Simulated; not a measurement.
# CsF6Mn, PBEsol with spin-orbit coupling: a self-consistent calculation at fixed positions

Program: an electronic-structure code (development build), plane waves with its own PAW datasets. The cell is a known structure type with other elements put in, at an estimated volume. It was generated, and needn't be a real material.

## Input

Lengths are in Å, energies in eV and positions fractional. Keys for the starting density, mixing and convergence are left out.

```yaml
crystal:
  lattice:
    - [3.95574, 2.283849, 2.736401]
    - [-3.95574, 2.283849, 2.736401]
    - [0.0, -4.567698, 2.736401]
  atoms:
    - { symbol: Cs, position: [0.0, 0.0, 0.0] }
    - { symbol: F, position: [0.208, 0.5809, 0.3068] }
    - { symbol: F, position: [0.3068, 0.208, 0.5809] }
    - { symbol: F, position: [0.5809, 0.3068, 0.208] }
    - { symbol: F, position: [0.792, 0.4191, 0.6932] }
    - { symbol: F, position: [0.6932, 0.792, 0.4191] }
    - { symbol: F, position: [0.4191, 0.6932, 0.792] }
    - { symbol: Mn, position: [0.5, 0.5, 0.5], spin: 4.5, spin_axis: [0.0, -0.85784, 0.51391] }
kpoints:
  mp_grid: { grid: [4, 4, 4], shift: [0.5, 0.5, 0.5] }
magnetization:
  noncollinear: true
  spin_orbit: true
scf:
  occupations: { method: fermi_dirac }
hamiltonian:
  pseudopotentials: { kind: paw_fr }
  xc: pbesol
basis:
  ecutwfc: 420
```

## Result

- Free energy: -14262.6714 eV per cell, -1782.8339 eV per atom (its zero depends on the PAW datasets)
- Energy extrapolated to zero smearing: -14262.5813 eV per cell
- Valence electrons: 66
- k-points at the start of the run: 32
- Spin: spinor wavefunctions
- Total spin moment of the cell: about (0.0, -1.7, 1.0) μB

Electrons near each atom are the smooth valence density's integral over a sphere (radii in Å: Cs 1.40, F 0.96, Mn 1.40). The spheres may overlap, only waves up to 11 Å⁻¹ are summed, and the values aren't ionic charges. The spin moments are the program's own, under a smooth weight round each atom that overlaps its neighbours', so an atom can show some of a neighbour's spin and they needn't add up to the total.

| Atom | Electrons | Spin moment (x, y, z), μB |
|---|---|---|
| Cs 1 | 6.68 | 0.00, 0.00, 0.00 |
| F 2 | 6.59 | 0.00, -0.09, 0.05 |
| F 3 | 6.59 | 0.00, -0.09, 0.05 |
| F 4 | 6.59 | 0.00, -0.09, 0.05 |
| F 5 | 6.59 | 0.00, -0.09, 0.05 |
| F 6 | 6.59 | 0.00, -0.09, 0.05 |
| F 7 | 6.59 | 0.00, -0.09, 0.05 |
| Mn 8 | 15.49 | 0.00, -1.68, 1.00 |

Long-wave Fourier components of the smooth valence density, as its integral over the cell times exp(-iG·r), in electrons:

| h k l | d, Å | Re | Im |
|---|---|---|---|
| 0 0 1 | 5.260 | -19.2 | 0.00 |
| 1 0 0 | 5.260 | -19.2 | 0.00 |
| 0 1 0 | 5.260 | -19.2 | 0.00 |
| 1 0 -1 | 3.956 | 15.7 | 0.00 |
| 0 1 -1 | 3.956 | 15.7 | 0.00 |
| 1 -1 0 | 3.956 | 15.7 | 0.00 |
| 1 1 0 | 3.521 | 14.9 | 0.00 |
| 0 1 1 | 3.521 | 14.9 | 0.00 |
| 1 0 1 | 3.521 | 14.9 | 0.00 |
| 1 1 -1 | 3.162 | -12.6 | 0.00 |
| 1 -1 1 | 3.162 | -12.6 | 0.00 |
| 1 -1 -1 | 3.162 | -12.6 | 0.00 |
| 1 1 1 | 2.736 | 18.3 | 0.00 |
| 0 0 2 | 2.630 | 0.47 | 0.00 |

This state isn't known to be the ground state.
